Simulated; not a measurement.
# Na2Au4, PBE: a self-consistent calculation at fixed positions

Program: an electronic-structure code (development build), plane waves with its own PAW datasets. The cell matches entry 1510443 of the Crystallography Open Database, at 0.992 times its volume per atom.

## Input

Lengths are in Å, energies in eV and positions fractional. Keys for the starting density, mixing and convergence are left out.

```yaml
crystal:
  lattice:
    - [0.0, 3.914557, 3.914557]
    - [3.914557, 0.0, 3.914557]
    - [3.914557, 3.914557, 0.0]
  atoms:
    - { symbol: Na, position: [0.0, 0.0, 0.0] }
    - { symbol: Na, position: [0.25, 0.25, 0.25] }
    - { symbol: Au, position: [0.625, 0.625, 0.625] }
    - { symbol: Au, position: [0.125, 0.625, 0.625] }
    - { symbol: Au, position: [0.625, 0.625, 0.125] }
    - { symbol: Au, position: [0.625, 0.125, 0.625] }
kpoints:
  mp_grid: { grid: [4, 4, 4], shift: [0.0, 0.0, 0.0] }
magnetization:
  spin_polarized: false
scf:
  occupations: { method: fermi_dirac }
  lower_state_search: "off"
hamiltonian:
  pseudopotentials: { kind: paw }
  xc: pbe
basis:
  ecutwfc: 420
```

## Result

- Free energy: -55572.3363 eV per cell, -9262.0560 eV per atom (its zero depends on the PAW datasets)
- Energy extrapolated to zero smearing: -55572.2868 eV per cell
- Valence electrons: 94
- k-points at the start of the run: 8
- Spin: not polarised

Electrons near each atom are the smooth valence density's integral over a sphere (radii in Å: Na 1.40, Au 1.40). The spheres may overlap, only waves up to 11 Å⁻¹ are summed, and the values aren't ionic charges.

| Atom | Electrons |
|---|---|
| Na 1 | 8.29 |
| Na 2 | 8.29 |
| Au 3 | 17.91 |
| Au 4 | 17.91 |
| Au 5 | 17.91 |
| Au 6 | 17.91 |

Long-wave Fourier components of the smooth valence density, as its integral over the cell times exp(-iG·r), in electrons:

| h k l | d, Å | Re | Im |
|---|---|---|---|
| 1 1 1 | 4.520 | -13.9 | -13.9 |
| 0 0 1 | 4.520 | -13.9 | 13.9 |
| 0 1 0 | 4.520 | -13.9 | 13.9 |
| 1 0 0 | 4.520 | -13.9 | 13.9 |
| 0 1 -1 | 2.768 | 12.8 | 0.00 |
| 1 0 -1 | 2.768 | 12.8 | 0.00 |
| 1 1 2 | 2.768 | 12.8 | 0.00 |
| 1 2 1 | 2.768 | 12.8 | 0.00 |
| 1 -1 0 | 2.768 | 12.8 | 0.00 |
| 2 1 1 | 2.768 | 12.8 | 0.00 |
| 0 1 2 | 2.361 | 18.7 | 18.7 |
| 0 2 1 | 2.361 | 18.7 | 18.7 |
| 1 0 2 | 2.361 | 18.7 | 18.7 |
| 1 1 -1 | 2.361 | 18.7 | -18.7 |

This state isn't known to be the ground state.
